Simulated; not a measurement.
# La2As2, PBE: a self-consistent calculation at fixed positions

Program: an electronic-structure code (development build), plane waves with its own PAW datasets. The cell is strained, with displaced atoms. It was generated, and needn't be a real material.

## Input

Lengths are in Å, energies in eV and positions fractional. Keys for the starting density, mixing and convergence are left out.

```yaml
crystal:
  lattice:
    - [-3.037776, 6.031304, 3.011294]
    - [3.019235, -0.009326, 3.011405]
    - [3.017293, 3.009102, -0.007383]
  atoms:
    - { symbol: La, position: [0.011034, 0.007445, 0.00965] }
    - { symbol: La, position: [0.494398, 0.456033, 0.01923] }
    - { symbol: As, position: [0.245167, 0.707515, 0.527531] }
    - { symbol: As, position: [0.764891, 0.262337, 0.502771] }
kpoints:
  mp_grid: { grid: [3, 5, 5], shift: [0.5, 0.0, 0.0] }
magnetization:
  spin_polarized: false
scf:
  occupations: { method: fermi_dirac }
  lower_state_search: "off"
hamiltonian:
  pseudopotentials: { kind: paw }
  xc: pbe
basis:
  ecutwfc: 420
```

## Result

- Free energy: -22218.3539 eV per cell, -5554.5885 eV per atom (its zero depends on the PAW datasets)
- Energy extrapolated to zero smearing: -22218.3375 eV per cell
- Valence electrons: 52
- k-points at the start of the run: 38
- Spin: not polarised

Electrons near each atom are the smooth valence density's integral over a sphere (radii in Å: La 1.40, As 1.40). The spheres may overlap, only waves up to 11 Å⁻¹ are summed, and the values aren't ionic charges.

| Atom | Electrons |
|---|---|
| La 1 | 8.27 |
| La 2 | 8.21 |
| As 3 | 14.29 |
| As 4 | 14.20 |

Long-wave Fourier components of the smooth valence density, as its integral over the cell times exp(-iG·r), in electrons:

| h k l | d, Å | Re | Im |
|---|---|---|---|
| 1 0 0 | 6.977 | 1.72 | -0.96 |
| 0 1 0 | 3.638 | -3.70 | -2.07 |
| 0 1 1 | 3.637 | 2.21 | -1.42 |
| 1 0 1 | 3.636 | 0.35 | -0.27 |
| 1 -1 0 | 3.489 | -12.0 | 1.47 |
| 2 0 0 | 3.489 | -12.0 | 1.05 |
| 0 0 1 | 3.486 | -12.1 | 1.20 |
| 1 1 1 | 3.474 | -12.1 | 0.77 |
| 1 -1 -1 | 3.023 | 28.4 | -0.96 |
| 1 1 0 | 3.015 | 27.6 | 2.01 |
| 2 0 1 | 3.015 | 28.0 | -4.21 |
| 2 -1 0 | 2.775 | 1.00 | 0.28 |
| 1 0 -1 | 2.773 | -2.60 | -0.72 |
| 2 1 1 | 2.761 | -4.13 | -1.35 |

This state isn't known to be the ground state.
